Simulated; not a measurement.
# Pd4Pb2La4, PBE: a self-consistent calculation at fixed positions

Program: an electronic-structure code (development build), plane waves with its own PAW datasets. The cell is strained, with displaced atoms. It was generated, and needn't be a real material.

## Input

Lengths are in Å, energies in eV and positions fractional. Keys for the starting density, mixing and convergence are left out.

```yaml
crystal:
  lattice:
    - [7.771602, 0.12778, 0.146737]
    - [0.12778, 7.590364, 0.01225]
    - [0.072596, 0.006061, 3.973214]
  atoms:
    - { symbol: Pd, position: [0.370698, 0.890537, 0.978424] }
    - { symbol: Pd, position: [0.124221, 0.377314, 0.994788] }
    - { symbol: Pd, position: [0.578424, 0.114271, 0.941711] }
    - { symbol: Pd, position: [0.845069, 0.639755, 0.004837] }
    - { symbol: Pb, position: [0.013848, 0.016757, 0.987656] }
    - { symbol: Pb, position: [0.482232, 0.451086, 0.982636] }
    - { symbol: La, position: [0.183573, 0.657008, 0.52552] }
    - { symbol: La, position: [0.280026, 0.163193, 0.422335] }
    - { symbol: La, position: [0.811563, 0.302744, 0.560982] }
    - { symbol: La, position: [0.674297, 0.82753, 0.544306] }
kpoints:
  mp_grid: { grid: [3, 3, 5], shift: [0.0, 0.5, 0.5] }
magnetization:
  spin_polarized: false
scf:
  occupations: { method: fermi_dirac }
  lower_state_search: "off"
hamiltonian:
  pseudopotentials: { kind: paw }
  xc: pbe
basis:
  ecutwfc: 420
```

## Result

- Free energy: -76710.0406 eV per cell, -7671.0041 eV per atom (its zero depends on the PAW datasets)
- Energy extrapolated to zero smearing: -76709.9288 eV per cell
- Valence electrons: 144
- k-points at the start of the run: 23
- Spin: not polarised

Electrons near each atom are the smooth valence density's integral over a sphere (radii in Å: Pd 1.40, Pb 1.40, La 1.40). The spheres may overlap, only waves up to 11 Å⁻¹ are summed, and the values aren't ionic charges.

| Atom | Electrons |
|---|---|
| Pd 1 | 17.56 |
| Pd 2 | 17.52 |
| Pd 3 | 17.64 |
| Pd 4 | 17.36 |
| Pb 5 | 12.24 |
| Pb 6 | 12.22 |
| La 7 | 8.28 |
| La 8 | 8.49 |
| La 9 | 8.31 |
| La 10 | 8.38 |

Long-wave Fourier components of the smooth valence density, as its integral over the cell times exp(-iG·r), in electrons:

| h k l | d, Å | Re | Im |
|---|---|---|---|
| 1 0 0 | 7.764 | -3.67 | -5.43 |
| 0 1 0 | 7.587 | 4.39 | -5.04 |
| 1 1 0 | 5.519 | -21.5 | -1.08 |
| 1 -1 0 | 5.339 | -9.47 | -3.95 |
| 0 0 1 | 3.971 | 51.6 | 10.7 |
| 2 0 0 | 3.882 | 3.63 | -1.03 |
| 0 2 0 | 3.794 | 6.62 | 1.39 |
| 1 0 1 | 3.590 | -8.71 | -8.17 |
| 0 1 1 | 3.522 | 2.26 | 0.41 |
| 0 1 -1 | 3.515 | 0.79 | -5.45 |
| 2 1 0 | 3.503 | -14.1 | -10.2 |
| 1 0 -1 | 3.484 | 1.11 | 1.27 |
| 1 2 0 | 3.454 | 16.7 | -10.7 |
| 2 -1 0 | 3.410 | 28.9 | 10.3 |

This state isn't known to be the ground state.
